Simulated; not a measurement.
# O4Ag2Cu2, PBE +U: a self-consistent calculation at fixed positions

Program: an electronic-structure code (development build), plane waves with its own PAW datasets. The cell matches entry 1509289 of the Crystallography Open Database, at 1.013 times its volume per atom.

## Input

Lengths are in Å, energies in eV and positions fractional. Keys for the starting density, mixing and convergence are left out.

```yaml
crystal:
  lattice:
    - [6.10167414, 0.0, 0.0]
    - [4.87215004, -1.41042715, -5.60975202]
    - [4.87215004, 1.41042715, -5.60975202]
  atoms:
    - { symbol: O, position: [0.4952, 0.6505, 0.6505] }
    - { symbol: O, position: [0.9952, 0.1505, 0.1505] }
    - { symbol: O, position: [0.0048, 0.8495, 0.8495] }
    - { symbol: O, position: [0.5048, 0.3495, 0.3495] }
    - { symbol: Ag, position: [0.0, 0.0, 0.0] }
    - { symbol: Ag, position: [0.5, 0.5, 0.5] }
    - { symbol: Cu, position: [0.25, 0.25, 0.25] }
    - { symbol: Cu, position: [0.75, 0.75, 0.75] }
kpoints:
  mp_grid: { grid: [4, 7, 7], shift: [0.0, 0.0, 0.0] }
magnetization:
  spin_polarized: true
scf:
  occupations: { method: tetrahedron }
hamiltonian:
  pseudopotentials: { kind: paw }
  xc: pbe
  hubbard:
    projectors: all-electron-ortho-atomic
    sites: [{ species: Cu, l: d, u_eff: 3.79 }]
total_charge: -1
basis:
  ecutwfc: 420
```

## Result

- Free energy: -30680.4499 eV per cell, -3835.0562 eV per atom (its zero depends on the PAW datasets)
- Valence electrons: 101
- k-points at the start of the run: 60
- Spin: collinear
- Total spin moment of the cell: about -1.0 μB

Electrons near each atom are the smooth valence density's integral over a sphere (radii in Å: O 0.95, Ag 1.40, Cu 1.40). The spheres may overlap, only waves up to 11 Å⁻¹ are summed, and the values aren't ionic charges. The spin moments are the program's own, from other spheres that don't overlap.

| Atom | Electrons | Spin moment, μB |
|---|---|---|
| O 1 | 5.65 | -0.07 |
| O 2 | 5.65 | -0.07 |
| O 3 | 5.65 | -0.07 |
| O 4 | 5.65 | -0.07 |
| Ag 5 | 18.07 | 0.00 |
| Ag 6 | 18.07 | 0.00 |
| Cu 7 | 19.63 | -0.33 |
| Cu 8 | 19.63 | -0.33 |

Long-wave Fourier components of the smooth valence density, as its integral over the cell times exp(-iG·r), in electrons:

| h k l | d, Å | Re | Im |
|---|---|---|---|
| 0 1 1 | 5.610 | -8.31 | 0.00 |
| 2 2 2 | 2.980 | -18.3 | 0.00 |
| 2 1 1 | 2.902 | 48.6 | 0.00 |
| 0 2 2 | 2.805 | 38.5 | 0.00 |
| 1 1 0 | 2.537 | 4.88 | 0.00 |
| 1 0 1 | 2.537 | 4.88 | 0.00 |
| 1 1 2 | 2.438 | 33.0 | 0.00 |
| 1 2 1 | 2.438 | 33.0 | 0.00 |
| 2 3 3 | 2.425 | 58.9 | 0.00 |
| 2 0 0 | 2.303 | 9.01 | 0.00 |
| 1 0 -1 | 2.203 | 51.1 | 0.00 |
| 1 -1 0 | 2.203 | 51.1 | 0.00 |
| 1 2 3 | 2.022 | -6.00 | 0.00 |
| 1 3 2 | 2.022 | -6.00 | 0.00 |

This state isn't known to be the ground state.
